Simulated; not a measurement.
# Zn2Tb2, r2SCAN: a self-consistent calculation at fixed positions

Program: an electronic-structure code (development build), plane waves with its own PAW datasets. The cell matches entry 1541249 of the Crystallography Open Database, at 1.033 times its volume per atom.

## Input

Lengths are in Å, energies in eV and positions fractional. Keys for the starting density, mixing and convergence are left out.

```yaml
crystal:
  lattice:
    - [3.60853695, 0.0, 3.60853695]
    - [0.0, 3.60853695, 0.0]
    - [3.60853695, 0.0, -3.60853695]
  atoms:
    - { symbol: Zn, position: [0.0, 0.5, 0.5] }
    - { symbol: Zn, position: [0.5, 0.5, 0.0] }
    - { symbol: Tb, position: [0.0, 0.0, 0.0], spin: 6.0 }
    - { symbol: Tb, position: [0.5, 0.0, 0.5], spin: 6.0 }
kpoints:
  mp_grid: { grid: [4, 5, 4], shift: [0.5, 0.0, 0.5] }
magnetization:
  spin_polarized: true
scf:
  occupations: { method: fermi_dirac }
hamiltonian:
  pseudopotentials: { kind: paw }
  xc: r2scan
basis:
  ecutwfc: 500
```

## Result

- Free energy: -26566.6737 eV per cell, -6641.6684 eV per atom (its zero depends on the PAW datasets)
- Energy extrapolated to zero smearing: -26566.6028 eV per cell
- Valence electrons: 62
- k-points at the start of the run: 40 (the crystal's symmetry wasn't imposed)
- Spin: collinear
- Total spin moment of the cell: about 13.2 μB

Electrons near each atom are the smooth valence density's integral over a sphere (radii in Å: Zn 1.40, Tb 1.40). The spheres may overlap, only waves up to 11 Å⁻¹ are summed, and the values aren't ionic charges. The spin moments are the program's own, from other spheres that don't overlap.

| Atom | Electrons | Spin moment, μB |
|---|---|---|
| Zn 1 | 11.19 | 0.03 |
| Zn 2 | 11.19 | 0.03 |
| Tb 3 | 16.74 | 6.22 |
| Tb 4 | 16.74 | 6.22 |

Long-wave Fourier components of the smooth valence density, as its integral over the cell times exp(-iG·r), in electrons:

| h k l | d, Å | Re | Im |
|---|---|---|---|
| 0 1 0 | 3.608 | 7.42 | 0.00 |
| 1 0 1 | 3.608 | 7.42 | 0.00 |
| 1 0 -1 | 3.608 | 7.42 | 0.00 |
| 0 0 2 | 2.552 | 35.2 | 0.00 |
| 1 1 1 | 2.552 | 35.2 | 0.00 |
| 1 1 -1 | 2.552 | 35.2 | 0.00 |
| 1 -1 1 | 2.552 | 35.2 | 0.00 |
| 1 -1 -1 | 2.552 | 35.2 | 0.00 |
| 2 0 0 | 2.552 | 35.2 | 0.00 |
| 0 1 2 | 2.083 | 3.14 | 0.00 |
| 0 1 -2 | 2.083 | 3.14 | 0.00 |
| 2 1 0 | 2.083 | 3.14 | 0.00 |
| 2 -1 0 | 2.083 | 3.14 | 0.00 |
| 0 2 0 | 1.804 | 24.8 | 0.00 |

This state isn't known to be the ground state. An open f shell has many self-consistent states, and a run often ends in a higher one.
